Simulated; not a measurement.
# K4O6Pb4, LDA: a self-consistent calculation at fixed positions

Program: an electronic-structure code (development build), plane waves with its own PAW datasets. The cell is a slab in vacuum. It was generated, and needn't be a real material.

## Input

Lengths are in Å, energies in eV and positions fractional. Keys for the starting density, mixing and convergence are left out.

```yaml
crystal:
  lattice:
    - [7.068628, 0.0, 0.0]
    - [-2.865013, 6.749209, 0.0]
    - [0.0, 0.0, 15.945867]
  atoms:
    - { symbol: K, position: [0.344826, 0.349583, 0.245133] }
    - { symbol: K, position: [0.549012, 0.990146, 0.054047] }
    - { symbol: K, position: [0.107501, 0.600783, 0.017752] }
    - { symbol: K, position: [0.794748, 0.789542, 0.241118] }
    - { symbol: O, position: [0.756642, 0.479879, 0.328516] }
    - { symbol: O, position: [0.408025, 0.651067, 0.138163] }
    - { symbol: O, position: [0.484209, 0.740159, 0.337599] }
    - { symbol: O, position: [0.007314, 0.187295, 0.308774] }
    - { symbol: O, position: [0.836633, 0.80623, 0.066351] }
    - { symbol: O, position: [0.558879, 0.065329, 0.225493] }
    - { symbol: Pb, position: [0.0591, 0.035785, 0.051175] }
    - { symbol: Pb, position: [0.563361, 0.560089, 0.051429] }
    - { symbol: Pb, position: [0.838949, 0.321718, 0.239187] }
    - { symbol: Pb, position: [0.361735, 0.837979, 0.239479] }
kpoints:
  mp_grid: { grid: [3, 3, 1], shift: [0.0, 0.5, 0.0] }
magnetization:
  spin_polarized: false
scf:
  occupations: { method: fermi_dirac, width: 0.0109 }
  lower_state_search: "off"
hamiltonian:
  pseudopotentials: { kind: paw }
  xc: lda
basis:
  ecutwfc: 420
```

## Result

- Free energy: -55714.4097 eV per cell, -3979.6007 eV per atom (its zero depends on the PAW datasets)
- Energy extrapolated to zero smearing: -55714.4051 eV per cell
- Valence electrons: 128
- k-points at the start of the run: 5
- Spin: not polarised

Electrons near each atom are the smooth valence density's integral over a sphere (radii in Å: K 1.40, O 0.95, Pb 1.40). The spheres may overlap, only waves up to 11 Å⁻¹ are summed, and the values aren't ionic charges.

| Atom | Electrons |
|---|---|
| K 1 | 7.89 |
| K 2 | 7.89 |
| K 3 | 7.83 |
| K 4 | 7.90 |
| O 5 | 5.43 |
| O 6 | 5.63 |
| O 7 | 5.43 |
| O 8 | 5.42 |
| O 9 | 5.80 |
| O 10 | 5.89 |
| Pb 11 | 12.46 |
| Pb 12 | 12.25 |
| Pb 13 | 12.19 |
| Pb 14 | 12.88 |

Long-wave Fourier components of the smooth valence density, as its integral over the cell times exp(-iG·r), in electrons:

| h k l | d, Å | Re | Im |
|---|---|---|---|
| 0 0 1 | 15.946 | 46.9 | -86.1 |
| 0 0 2 | 7.973 | -19.4 | -24.4 |
| 0 1 0 | 6.749 | 0.40 | 14.8 |
| 1 0 0 | 6.507 | -11.7 | 8.62 |
| 0 1 1 | 6.215 | 8.79 | 12.7 |
| 0 1 -1 | 6.215 | -0.41 | 13.8 |
| 1 0 1 | 6.024 | 6.88 | 10.5 |
| 1 0 -1 | 6.024 | -9.54 | -13.7 |
| 1 -1 0 | 6.000 | 2.24 | 13.7 |
| 1 -1 1 | 5.616 | 22.6 | 7.21 |
| 1 -1 -1 | 5.616 | -0.56 | -4.10 |
| 0 0 3 | 5.315 | 27.4 | 8.13 |
| 0 1 2 | 5.151 | 9.55 | 4.71 |
| 0 1 -2 | 5.151 | -8.75 | 18.3 |

This state isn't known to be the ground state.
